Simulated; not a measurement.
# N4Be4Al2, PBE: a self-consistent calculation at fixed positions

Program: an electronic-structure code (development build), plane waves with its own PAW datasets. The cell is a known structure type with other elements put in, then strained and with its atoms displaced. It was generated, and needn't be a real material.

## Input

Lengths are in Å, energies in eV and positions fractional. Keys for the starting density, mixing and convergence are left out.

```yaml
crystal:
  lattice:
    - [-2.602425, 2.636726, 3.205739]
    - [2.668498, -2.594703, 3.225182]
    - [2.592608, 2.584886, -3.171769]
  atoms:
    - { symbol: "N", position: [0.338297, 0.831219, 0.160068] }
    - { symbol: "N", position: [0.834701, 0.672421, 0.523919] }
    - { symbol: "N", position: [0.6422, 0.150448, 0.830518] }
    - { symbol: "N", position: [0.203945, 0.335012, 0.527846] }
    - { symbol: Be, position: [0.876267, 0.348939, 0.264459] }
    - { symbol: Be, position: [0.352078, 0.100019, 0.465372] }
    - { symbol: Be, position: [0.121928, 0.61445, 0.772206] }
    - { symbol: Be, position: [0.611774, 0.872399, 0.48076] }
    - { symbol: Al, position: [0.251868, 0.230051, 0.985523] }
    - { symbol: Al, position: [0.758255, 0.742169, 0.009686] }
kpoints:
  mp_grid: { grid: [5, 5, 5], shift: [0.0, 0.0, 0.0] }
magnetization:
  spin_polarized: false
scf:
  occupations: { method: fermi_dirac }
  lower_state_search: "off"
hamiltonian:
  pseudopotentials: { kind: paw }
  xc: pbe
basis:
  ecutwfc: 420
```

## Result

- Free energy: -2983.4428 eV per cell, -298.3443 eV per atom (its zero depends on the PAW datasets)
- Energy extrapolated to zero smearing: -2983.4052 eV per cell
- Valence electrons: 34
- k-points at the start of the run: 63
- Spin: not polarised

Electrons near each atom are the smooth valence density's integral over a sphere (radii in Å: N 1.02, Be 1.31, Al 1.40). The spheres may overlap, only waves up to 11 Å⁻¹ are summed, and the values aren't ionic charges.

| Atom | Electrons |
|---|---|
| N 1 | 5.34 |
| N 2 | 5.10 |
| N 3 | 5.10 |
| N 4 | 5.18 |
| Be 5 | 4.09 |
| Be 6 | 5.33 |
| Be 7 | 4.92 |
| Be 8 | 4.92 |
| Al 9 | 1.95 |
| Al 10 | 1.95 |

Long-wave Fourier components of the smooth valence density, as its integral over the cell times exp(-iG·r), in electrons:

| h k l | d, Å | Re | Im |
|---|---|---|---|
| 0 1 0 | 4.113 | 0.70 | 0.36 |
| 1 0 0 | 4.079 | -1.39 | -0.90 |
| 1 0 -1 | 4.031 | -0.01 | -0.27 |
| 0 1 -1 | 4.027 | 0.03 | 0.93 |
| 1 -1 0 | 3.713 | -3.20 | -0.52 |
| 0 0 1 | 3.698 | -3.68 | 1.11 |
| 1 1 -1 | 3.215 | 16.3 | 1.12 |
| 1 -1 -1 | 2.630 | -6.79 | -0.17 |
| 1 -1 1 | 2.611 | -6.21 | 0.84 |
| 1 1 0 | 2.455 | -4.46 | 0.93 |
| 0 2 -1 | 2.437 | -3.63 | -0.35 |
| 2 0 -1 | 2.424 | -2.67 | -0.88 |
| 1 1 -2 | 2.398 | -2.76 | -0.69 |
| 0 1 1 | 2.220 | 6.86 | -0.13 |

This state isn't known to be the ground state.
